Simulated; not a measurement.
# Ce2C4Co2, PBE: a self-consistent calculation at fixed positions

Program: an electronic-structure code (development build), plane waves with its own PAW datasets. The cell is disordered. It was generated, and needn't be a real material.

## Input

Lengths are in Å, energies in eV and positions fractional. Keys for the starting density, mixing and convergence are left out.

```yaml
crystal:
  lattice:
    - [3.999583, -0.437173, -0.235315]
    - [0.08312, 5.854916, 0.073189]
    - [-0.989045, 0.241963, 5.003338]
  atoms:
    - { symbol: Ce, position: [0.376842, 0.864965, 0.053204] }
    - { symbol: Ce, position: [0.068943, 0.129542, 0.466606] }
    - { symbol: C, position: [0.6329, 0.375501, 0.564247] }
    - { symbol: C, position: [0.630756, 0.344393, 0.125667] }
    - { symbol: Co, position: [0.009995, 0.383769, 0.916449] }
    - { symbol: Co, position: [0.931505, 0.615907, 0.335258] }
    - { symbol: C, position: [0.352456, 0.475414, 0.272429] }
    - { symbol: C, position: [0.672216, 0.107283, 0.760466] }
kpoints:
  mp_grid: { grid: [5, 3, 4], shift: [0.5, 0.5, 0.5] }
magnetization:
  spin_polarized: false
scf:
  occupations: { method: fermi_dirac, width: 0.0103 }
  lower_state_search: "off"
hamiltonian:
  pseudopotentials: { kind: paw }
  xc: pbe
total_charge: -2
basis:
  ecutwfc: 420
```

## Result

- Free energy: -24374.0134 eV per cell, -3046.7517 eV per atom (its zero depends on the PAW datasets)
- Energy extrapolated to zero smearing: -24374.0124 eV per cell
- Valence electrons: 76
- k-points at the start of the run: 30
- Spin: not polarised

Electrons near each atom are the smooth valence density's integral over a sphere (radii in Å: Ce 1.40, C 1.06, Co 1.39). The spheres may overlap, only waves up to 11 Å⁻¹ are summed, and the values aren't ionic charges.

| Atom | Electrons |
|---|---|
| Ce 1 | 9.68 |
| Ce 2 | 9.85 |
| C 3 | 3.81 |
| C 4 | 3.70 |
| Co 5 | 17.24 |
| Co 6 | 17.09 |
| C 7 | 3.95 |
| C 8 | 3.76 |

Long-wave Fourier components of the smooth valence density, as its integral over the cell times exp(-iG·r), in electrons:

| h k l | d, Å | Re | Im |
|---|---|---|---|
| 0 1 0 | 5.826 | -16.0 | -7.79 |
| 0 0 1 | 4.935 | 4.06 | -10.8 |
| 1 0 0 | 3.884 | 21.2 | 2.20 |
| 0 1 1 | 3.830 | 11.2 | 3.25 |
| 0 1 -1 | 3.704 | -16.4 | -10.5 |
| 1 0 -1 | 3.509 | -2.76 | -2.24 |
| 1 -1 0 | 3.364 | -16.4 | -2.43 |
| 1 -1 -1 | 3.148 | -0.88 | 15.8 |
| 1 1 0 | 3.114 | -14.4 | -8.83 |
| 0 2 0 | 2.913 | 3.62 | 2.56 |
| 1 1 -1 | 2.882 | -8.90 | -11.8 |
| 1 0 1 | 2.737 | -0.44 | -6.76 |
| 0 2 1 | 2.547 | -12.7 | 20.4 |
| 1 -1 1 | 2.516 | -23.8 | 9.28 |

This state isn't known to be the ground state.
